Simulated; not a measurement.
# Eu2Au4O8, r2SCAN: a self-consistent calculation at fixed positions

Program: an electronic-structure code (development build), plane waves with its own PAW datasets. The cell is a known structure type with other elements put in, at an estimated volume. It was generated, and needn't be a real material.

## Input

Lengths are in Å, energies in eV and positions fractional. Keys for the starting density, mixing and convergence are left out.

```yaml
crystal:
  lattice:
    - [0.0, 6.109364, 0.0]
    - [6.109364, 0.0, 0.0]
    - [3.054682, 3.054682, -5.124302]
  atoms:
    - { symbol: Eu, position: [0.375, 0.125, 0.75] }
    - { symbol: Eu, position: [0.625, 0.875, 0.25] }
    - { symbol: Au, position: [0.5, 0.5, 0.0] }
    - { symbol: Au, position: [0.0, 0.5, 0.5] }
    - { symbol: Au, position: [0.0, 0.5, 0.0] }
    - { symbol: Au, position: [0.0, 0.0, 0.5] }
    - { symbol: O, position: [0.3714, 0.4786, 0.35] }
    - { symbol: O, position: [0.9786, 0.2786, 0.85] }
    - { symbol: O, position: [0.7786, 0.1714, 0.35] }
    - { symbol: O, position: [0.6714, 0.8714, 0.85] }
    - { symbol: O, position: [0.6286, 0.5214, 0.65] }
    - { symbol: O, position: [0.0214, 0.7214, 0.15] }
    - { symbol: O, position: [0.2214, 0.8286, 0.65] }
    - { symbol: O, position: [0.3286, 0.1286, 0.15] }
kpoints:
  mp_grid: { grid: [4, 4, 4], shift: [0.0, 0.0, 0.0] }
magnetization:
  spin_polarized: false
scf:
  occupations: { method: fermi_dirac }
  lower_state_search: standard
hamiltonian:
  pseudopotentials: { kind: paw }
  xc: r2scan
basis:
  ecutwfc: 500
```

## Result

- Free energy: -74746.6131 eV per cell, -5339.0438 eV per atom (its zero depends on the PAW datasets)
- Energy extrapolated to zero smearing: -74746.4419 eV per cell
- Valence electrons: 158
- k-points at the start of the run: 36 (the crystal's symmetry wasn't imposed)
- Spin: not polarised

Electrons near each atom are the smooth valence density's integral over a sphere (radii in Å: Eu 1.40, Au 1.40, O 0.95). The spheres may overlap, only waves up to 11 Å⁻¹ are summed, and the values aren't ionic charges.

| Atom | Electrons |
|---|---|
| Eu 1 | 14.57 |
| Eu 2 | 14.57 |
| Au 3 | 18.11 |
| Au 4 | 18.11 |
| Au 5 | 18.11 |
| Au 6 | 18.11 |
| O 7 | 5.68 |
| O 8 | 5.68 |
| O 9 | 5.68 |
| O 10 | 5.68 |
| O 11 | 5.68 |
| O 12 | 5.68 |
| O 13 | 5.68 |
| O 14 | 5.68 |

Long-wave Fourier components of the smooth valence density, as its integral over the cell times exp(-iG·r), in electrons:

| h k l | d, Å | Re | Im |
|---|---|---|---|
| 0 1 0 | 5.248 | -12.7 | 0.00 |
| 0 1 1 | 5.248 | -12.7 | 0.00 |
| 1 0 0 | 5.248 | 12.7 | 0.00 |
| 1 0 1 | 5.248 | -12.7 | 0.00 |
| 1 1 0 | 3.303 | -15.7 | -0.01 |
| 1 1 2 | 3.303 | 15.7 | 0.01 |
| 1 -1 1 | 3.303 | 15.7 | -0.01 |
| 1 -1 -1 | 3.303 | -15.7 | 0.01 |
| 0 2 1 | 3.055 | -1.66 | 0.00 |
| 2 0 1 | 3.055 | 1.66 | 0.00 |
| 0 1 2 | 2.982 | -25.9 | 0.00 |
| 0 1 -1 | 2.982 | -25.9 | 0.00 |
| 1 0 2 | 2.982 | 25.9 | 0.00 |
| 1 0 -1 | 2.982 | -25.9 | 0.00 |

This state isn't known to be the ground state.
